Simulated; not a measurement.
# Mo2P2O10N, r2SCAN: a self-consistent calculation at fixed positions

Program: an electronic-structure code (development build), plane waves with its own PAW datasets. The cell is a crystal's, with a point defect. It was generated, and needn't be a real material.

## Input

Lengths are in Å, energies in eV and positions fractional. Keys for the starting density, mixing and convergence are left out.

```yaml
crystal:
  lattice:
    - [3.638991, 3.598162, 0.091252]
    - [3.617928, -3.57654, 0.014975]
    - [3.299162, -0.057724, -6.372011]
  atoms:
    - { symbol: Mo, position: [0.745225, 0.295129, 0.480516] }
    - { symbol: Mo, position: [0.263018, 0.754711, 0.011226] }
    - { symbol: P, position: [0.869255, 0.632327, 0.778971] }
    - { symbol: P, position: [0.614546, 0.856291, 0.283768] }
    - { symbol: O, position: [0.073411, 0.41247, 0.272381] }
    - { symbol: O, position: [0.420261, 0.078673, 0.776317] }
    - { symbol: O, position: [0.938572, 0.902562, 0.58329] }
    - { symbol: O, position: [0.860559, 0.914196, 0.101679] }
    - { symbol: O, position: [0.095793, 0.526112, 0.854517] }
    - { symbol: O, position: [0.552302, 0.098211, 0.352448] }
    - { symbol: O, position: [0.836219, 0.409012, 0.718151] }
    - { symbol: O, position: [0.383387, 0.825379, 0.194883] }
    - { symbol: O, position: [0.53896, 0.514694, 0.93877] }
    - { symbol: O, position: [0.571119, 0.580836, 0.434737] }
    - { symbol: "N", position: [0.202982, 0.346199, 0.578054] }
kpoints:
  mp_grid: { grid: [4, 4, 3], shift: [0.5, 0.5, 0.0] }
magnetization:
  spin_polarized: false
scf:
  occupations: { method: fermi_dirac }
  lower_state_search: "off"
hamiltonian:
  pseudopotentials: { kind: paw }
  xc: r2scan
total_charge: -1
basis:
  ecutwfc: 500
```

## Result

- Free energy: -17504.2439 eV per cell, -1166.9496 eV per atom (its zero depends on the PAW datasets)
- Energy extrapolated to zero smearing: -17504.1062 eV per cell
- Valence electrons: 104
- k-points at the start of the run: 24
- Spin: not polarised

Electrons near each atom are the smooth valence density's integral over a sphere (radii in Å: Mo 1.40, P 1.39, O 0.95, N 1.02). The spheres may overlap, only waves up to 11 Å⁻¹ are summed, and the values aren't ionic charges.

| Atom | Electrons |
|---|---|
| Mo 1 | 13.81 |
| Mo 2 | 13.59 |
| P 3 | 10.47 |
| P 4 | 11.26 |
| O 5 | 5.77 |
| O 6 | 5.66 |
| O 7 | 5.89 |
| O 8 | 6.02 |
| O 9 | 6.01 |
| O 10 | 6.05 |
| O 11 | 6.15 |
| O 12 | 6.14 |
| O 13 | 5.83 |
| O 14 | 6.31 |
| N 15 | 4.35 |

Long-wave Fourier components of the smooth valence density, as its integral over the cell times exp(-iG·r), in electrons:

| h k l | d, Å | Re | Im |
|---|---|---|---|
| 0 0 1 | 6.418 | -3.35 | -0.54 |
| 1 0 0 | 4.850 | -3.44 | 4.62 |
| 0 1 0 | 4.779 | -9.02 | 4.63 |
| 0 1 1 | 4.678 | 7.08 | 15.0 |
| 1 0 1 | 4.649 | -0.25 | -11.7 |
| 1 1 1 | 3.621 | 2.31 | -1.51 |
| 1 -1 0 | 3.587 | -19.0 | 1.07 |
| 1 0 -1 | 3.384 | -0.69 | -25.4 |
| 0 1 -1 | 3.325 | -4.55 | 28.8 |
| 1 1 0 | 3.246 | 5.24 | -1.61 |
| 0 1 2 | 3.225 | 3.46 | -8.40 |
| 0 0 2 | 3.209 | 5.38 | 4.37 |
| 1 0 2 | 3.186 | -4.68 | -10.2 |
| 1 -1 -1 | 3.159 | -15.5 | 0.70 |

This state isn't known to be the ground state.
